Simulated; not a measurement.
# Sc2N2B2, r2SCAN: a self-consistent calculation at fixed positions

Program: an electronic-structure code (development build), plane waves with its own PAW datasets. The cell is a known structure type with other elements put in, then strained and with its atoms displaced. It was generated, and needn't be a real material.

## Input

Lengths are in Å, energies in eV and positions fractional. Keys for the starting density, mixing and convergence are left out.

```yaml
crystal:
  lattice:
    - [3.593846, 0.031466, 0.008831]
    - [-1.769673, 3.090856, -0.006184]
    - [0.014263, -0.003299, 6.00571]
  atoms:
    - { symbol: Sc, position: [0.005041, 0.005036, 0.510459] }
    - { symbol: "N", position: [0.658876, 0.341583, 0.20945] }
    - { symbol: "N", position: [0.684077, 0.34104, 0.786939] }
    - { symbol: Sc, position: [0.974248, 0.996436, 0.975125] }
    - { symbol: B, position: [0.310715, 0.644776, 0.29477] }
    - { symbol: B, position: [0.327525, 0.662741, 0.69636] }
kpoints:
  mp_grid: { grid: [6, 6, 3], shift: [0.0, 0.5, 0.5] }
magnetization:
  spin_polarized: false
scf:
  occupations: { method: fermi_dirac }
  lower_state_search: "off"
hamiltonian:
  pseudopotentials: { kind: paw }
  xc: r2scan
basis:
  ecutwfc: 500
```

## Result

- Free energy: -5360.8513 eV per cell, -893.4752 eV per atom (its zero depends on the PAW datasets)
- Energy extrapolated to zero smearing: -5360.7957 eV per cell
- Valence electrons: 38
- k-points at the start of the run: 54
- Spin: not polarised

Electrons near each atom are the smooth valence density's integral over a sphere (radii in Å: Sc 1.40, N 1.02, B 1.15). The spheres may overlap, only waves up to 11 Å⁻¹ are summed, and the values aren't ionic charges.

| Atom | Electrons |
|---|---|
| Sc 1 | 9.85 |
| N 2 | 4.58 |
| N 3 | 4.67 |
| Sc 4 | 9.65 |
| B 5 | 2.48 |
| B 6 | 2.63 |

Long-wave Fourier components of the smooth valence density, as its integral over the cell times exp(-iG·r), in electrons:

| h k l | d, Å | Re | Im |
|---|---|---|---|
| 0 0 1 | 6.006 | 0.60 | 2.08 |
| 1 0 0 | 3.134 | 8.53 | 4.38 |
| 0 1 0 | 3.106 | 7.63 | -3.59 |
| 1 -1 0 | 3.087 | 8.11 | -2.73 |
| 0 0 2 | 3.003 | 4.28 | 0.86 |
| 1 0 1 | 2.783 | -1.02 | 4.73 |
| 1 0 -1 | 2.775 | -0.16 | 1.51 |
| 0 1 -1 | 2.760 | -0.44 | -2.90 |
| 0 1 1 | 2.758 | -0.58 | -0.11 |
| 1 -1 1 | 2.751 | -0.88 | -0.24 |
| 1 -1 -1 | 2.740 | -0.14 | -1.95 |
| 1 0 2 | 2.172 | 10.7 | -1.14 |
| 1 0 -2 | 2.164 | 11.3 | -3.21 |
| 0 1 -2 | 2.160 | 11.4 | 1.79 |

This state isn't known to be the ground state.
